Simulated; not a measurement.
# Pd2F6Na2, HSE06: a self-consistent calculation at fixed positions

Program: an electronic-structure code (development build), plane waves with its own PAW datasets. The cell is a known structure type with other elements put in, then strained and with its atoms displaced. It was generated, and needn't be a real material.

## Input

Lengths are in Å, energies in eV and positions fractional. Keys for the starting density, mixing and convergence are left out.

```yaml
crystal:
  lattice:
    - [-2.877496, 2.889861, 3.862151]
    - [2.869397, -2.788126, 3.77971]
    - [2.813708, 2.724337, -3.785789]
  atoms:
    - { symbol: Pd, position: [0.503593, 0.998312, 0.51112] }
    - { symbol: Pd, position: [0.983727, 0.495632, 0.491272] }
    - { symbol: F, position: [0.743229, 0.248704, 0.492289] }
    - { symbol: F, position: [0.253493, 0.741961, 0.494259] }
    - { symbol: Na, position: [0.25393, 0.248881, 0.997342] }
    - { symbol: Na, position: [0.753912, 0.757356, 0.004986] }
    - { symbol: F, position: [0.733885, 0.229133, 0.969883] }
    - { symbol: F, position: [0.244305, 0.278555, 0.51745] }
    - { symbol: F, position: [0.260796, 0.768019, 0.035806] }
    - { symbol: F, position: [0.763057, 0.716771, 0.500734] }
kpoints:
  mp_grid: { grid: [2, 2, 3], shift: [0, 0, 0] }
magnetization:
  spin_polarized: false
scf:
  occupations: { method: fermi_dirac, width: 0.0639 }
hamiltonian:
  pseudopotentials: { kind: paw }
  xc: hse06
basis:
  ecutwfc: 420
```

## Result

The hybrid ran on the mesh above. Its free energy and density were then corrected to a 4×4×5 mesh, by adding the change that a PBE run showed between the two meshes.

- Free energy: -21770.1644 eV per cell, -2177.0164 eV per atom (its zero depends on the PAW datasets)
- Valence electrons: 96
- k-points at the start of the run: 8
- Spin: not polarised

Electrons near each atom are the smooth valence density's integral over a sphere (radii in Å: Pd 1.40, F 0.96, Na 1.40). The spheres may overlap, only waves up to 11 Å⁻¹ are summed, and the values aren't ionic charges.

| Atom | Electrons |
|---|---|
| Pd 1 | 18.37 |
| Pd 2 | 18.41 |
| F 3 | 6.88 |
| F 4 | 6.87 |
| Na 5 | 8.11 |
| Na 6 | 8.11 |
| F 7 | 6.88 |
| F 8 | 6.79 |
| F 9 | 6.82 |
| F 10 | 6.87 |

Long-wave Fourier components of the smooth valence density, as its integral over the cell times exp(-iG·r), in electrons:

| h k l | d, Å | Re | Im |
|---|---|---|---|
| 1 0 0 | 4.582 | -0.83 | 1.72 |
| 1 0 -1 | 4.563 | 0.12 | 0.01 |
| 0 1 0 | 4.556 | -0.78 | -0.28 |
| 0 1 -1 | 4.466 | 1.14 | -1.42 |
| 1 -1 0 | 4.038 | -25.7 | -0.95 |
| 0 0 1 | 3.948 | -25.3 | 0.07 |
| 1 1 -1 | 3.820 | 24.8 | 3.48 |
| 1 -1 -1 | 2.841 | 25.2 | -0.48 |
| 1 -1 1 | 2.806 | 24.4 | 1.46 |
| 2 0 -1 | 2.804 | -24.3 | -2.02 |
| 1 1 0 | 2.770 | -24.1 | 0.09 |
| 0 2 -1 | 2.747 | -24.5 | 0.09 |
| 1 1 -2 | 2.721 | -23.8 | -2.15 |
| 2 -1 -1 | 2.436 | -6.16 | 1.06 |

This state isn't known to be the ground state.
